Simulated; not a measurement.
# B6Nb6Fe6, r2SCAN +U: a self-consistent calculation at fixed positions

Program: an electronic-structure code (development build), plane waves with its own PAW datasets. The cell is disordered. It was generated, and needn't be a real material.

## Input

Lengths are in Å, energies in eV and positions fractional. Keys for the starting density, mixing and convergence are left out.

```yaml
crystal:
  lattice:
    - [6.072161, -0.147809, -0.082457]
    - [-0.200055, 5.978971, -0.599968]
    - [0.863111, -0.284375, 6.105861]
  atoms:
    - { symbol: B, position: [0.568928, 0.545667, 0.829671] }
    - { symbol: B, position: [0.334379, 0.608244, 0.047024] }
    - { symbol: Nb, position: [0.758348, 0.415956, 0.438939] }
    - { symbol: Nb, position: [0.099602, 0.404984, 0.672752] }
    - { symbol: Nb, position: [0.426966, 0.695685, 0.564005] }
    - { symbol: Nb, position: [0.229506, 0.040756, 0.817637] }
    - { symbol: Nb, position: [0.989667, 0.715275, 0.032386] }
    - { symbol: Nb, position: [0.949587, 0.015977, 0.416112] }
    - { symbol: Fe, position: [0.020652, 0.315026, 0.098484] }
    - { symbol: Fe, position: [0.792142, 0.158779, 0.829791] }
    - { symbol: Fe, position: [0.48489, 0.216275, 0.095279] }
    - { symbol: Fe, position: [0.433064, 0.13787, 0.458586] }
    - { symbol: Fe, position: [0.799445, 0.773359, 0.706065] }
    - { symbol: Fe, position: [0.620892, 0.843391, 0.231039] }
    - { symbol: B, position: [0.246841, 0.971596, 0.161597] }
    - { symbol: B, position: [0.678948, 0.50849, 0.118911] }
    - { symbol: B, position: [0.472092, 0.852119, 0.955129] }
    - { symbol: B, position: [0.121752, 0.545067, 0.351538] }
kpoints:
  mp_grid: { grid: [3, 3, 3], shift: [0.0, 0.0, 0.0] }
magnetization:
  spin_polarized: false
scf:
  occupations: { method: fermi_dirac }
  lower_state_search: "off"
hamiltonian:
  pseudopotentials: { kind: paw }
  xc: r2scan
  hubbard:
    projectors: all-electron-ortho-atomic
    sites:
      - { species: Fe, l: d, u_eff: 4.48 }
      - { species: Nb, l: d, u_eff: 1.88 }
basis:
  ecutwfc: 500
```

## Result

- Free energy: -55184.2365 eV per cell, -3065.7909 eV per atom (its zero depends on the PAW datasets)
- Energy extrapolated to zero smearing: -55184.0499 eV per cell
- Valence electrons: 192
- k-points at the start of the run: 14
- Spin: not polarised

Electrons near each atom are the smooth valence density's integral over a sphere (radii in Å: B 1.15, Nb 1.40, Fe 1.40). The spheres may overlap, only waves up to 11 Å⁻¹ are summed, and the values aren't ionic charges.

| Atom | Electrons |
|---|---|
| B 1 | 2.93 |
| B 2 | 2.90 |
| Nb 3 | 11.79 |
| Nb 4 | 11.74 |
| Nb 5 | 11.69 |
| Nb 6 | 11.83 |
| Nb 7 | 11.86 |
| Nb 8 | 11.55 |
| Fe 9 | 16.24 |
| Fe 10 | 15.93 |
| Fe 11 | 16.21 |
| Fe 12 | 15.97 |
| Fe 13 | 16.30 |
| Fe 14 | 16.38 |
| B 15 | 3.17 |
| B 16 | 3.04 |
| B 17 | 3.27 |
| B 18 | 2.82 |

Eigenvalues of the Hubbard occupation matrices (for one spin):

- Nb 3 4d: 0.36 0.38 0.44 0.48 0.54
- Nb 4 4d: 0.33 0.37 0.42 0.51 0.54
- Nb 5 4d: 0.34 0.35 0.38 0.46 0.60
- Nb 6 4d: 0.34 0.39 0.45 0.48 0.53
- Nb 7 4d: 0.32 0.36 0.43 0.49 0.56
- Nb 8 4d: 0.32 0.40 0.44 0.46 0.51
- Fe 9 3d: 0.25 0.50 0.87 0.88 0.92
- Fe 10 3d: 0.25 0.39 0.90 0.92 0.94
- Fe 11 3d: 0.25 0.56 0.82 0.88 0.93
- Fe 12 3d: 0.23 0.49 0.88 0.88 0.94
- Fe 13 3d: 0.22 0.70 0.80 0.87 0.90
- Fe 14 3d: 0.35 0.68 0.73 0.83 0.89

Long-wave Fourier components of the smooth valence density, as its integral over the cell times exp(-iG·r), in electrons:

| h k l | d, Å | Re | Im |
|---|---|---|---|
| 0 0 1 | 6.059 | 2.66 | 0.30 |
| 1 0 0 | 6.021 | 1.45 | 18.3 |
| 0 1 0 | 5.941 | 16.6 | -13.5 |
| 0 1 -1 | 4.583 | 6.56 | -7.65 |
| 1 0 1 | 4.554 | 11.3 | 13.4 |
| 1 -1 0 | 4.311 | -2.17 | 4.06 |
| 1 1 0 | 4.151 | -25.9 | -3.13 |
| 1 0 -1 | 4.035 | 12.1 | -16.7 |
| 0 1 1 | 3.967 | -5.33 | -8.83 |
| 1 -1 1 | 3.879 | -11.9 | 5.32 |
| 1 1 -1 | 3.452 | -1.37 | -4.61 |
| 1 1 1 | 3.398 | -2.03 | 16.0 |
| 1 -1 -1 | 3.234 | -3.14 | -6.00 |
| 0 0 2 | 3.030 | 2.31 | -12.7 |

This state isn't known to be the ground state.
